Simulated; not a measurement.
# Ba2OsBr6, PBE: a self-consistent calculation at fixed positions

Program: an electronic-structure code (development build), plane waves with its own PAW datasets. The cell is a known structure type with other elements put in, at an estimated volume. It was generated, and needn't be a real material.

## Input

Lengths are in Å, energies in eV and positions fractional. Keys for the starting density, mixing and convergence are left out.

```yaml
crystal:
  lattice:
    - [0.0, 5.186831, 5.186831]
    - [5.186831, 0.0, 5.186831]
    - [5.186831, 5.186831, 0.0]
  atoms:
    - { symbol: Ba, position: [0.25, 0.25, 0.25] }
    - { symbol: Ba, position: [0.75, 0.75, 0.75] }
    - { symbol: Os, position: [0.0, 0.0, 0.0] }
    - { symbol: Br, position: [0.756, 0.244, 0.244] }
    - { symbol: Br, position: [0.244, 0.756, 0.244] }
    - { symbol: Br, position: [0.244, 0.756, 0.756] }
    - { symbol: Br, position: [0.756, 0.244, 0.756] }
    - { symbol: Br, position: [0.244, 0.244, 0.756] }
    - { symbol: Br, position: [0.756, 0.756, 0.244] }
kpoints:
  mp_grid: { grid: [3, 3, 3], shift: [0.0, 0.0, 0.0] }
magnetization:
  spin_polarized: false
scf:
  occupations: { method: fermi_dirac }
  lower_state_search: "off"
hamiltonian:
  pseudopotentials: { kind: paw }
  xc: pbe
basis:
  ecutwfc: 420
```

## Result

- Free energy: -39994.4389 eV per cell, -4443.8265 eV per atom (its zero depends on the PAW datasets)
- Energy extrapolated to zero smearing: -39994.4381 eV per cell
- Valence electrons: 78
- k-points at the start of the run: 4
- Spin: not polarised

Electrons near each atom are the smooth valence density's integral over a sphere (radii in Å: Ba 1.40, Os 1.40, Br 1.40). The spheres may overlap, only waves up to 11 Å⁻¹ are summed, and the values aren't ionic charges.

| Atom | Electrons |
|---|---|
| Ba 1 | 7.25 |
| Ba 2 | 7.25 |
| Os 3 | 14.88 |
| Br 4 | 6.14 |
| Br 5 | 6.14 |
| Br 6 | 6.14 |
| Br 7 | 6.14 |
| Br 8 | 6.14 |
| Br 9 | 6.14 |

Long-wave Fourier components of the smooth valence density, as its integral over the cell times exp(-iG·r), in electrons:

| h k l | d, Å | Re | Im |
|---|---|---|---|
| 0 0 1 | 5.989 | 15.0 | 0.00 |
| 0 1 0 | 5.989 | 15.0 | 0.00 |
| 1 0 0 | 5.989 | 15.0 | 0.00 |
| 1 1 1 | 5.989 | 15.0 | 0.00 |
| 0 1 1 | 5.187 | 10.7 | 0.00 |
| 1 0 1 | 5.187 | 10.7 | 0.00 |
| 1 1 0 | 5.187 | 10.7 | 0.00 |
| 0 1 -1 | 3.668 | 12.2 | 0.00 |
| 1 0 -1 | 3.668 | 12.2 | 0.00 |
| 1 1 2 | 3.668 | 12.2 | 0.00 |
| 1 2 1 | 3.668 | 12.2 | 0.00 |
| 1 -1 0 | 3.668 | 12.2 | 0.00 |
| 2 1 1 | 3.668 | 12.2 | 0.00 |
| 0 1 2 | 3.128 | 9.30 | 0.00 |

This state isn't known to be the ground state.
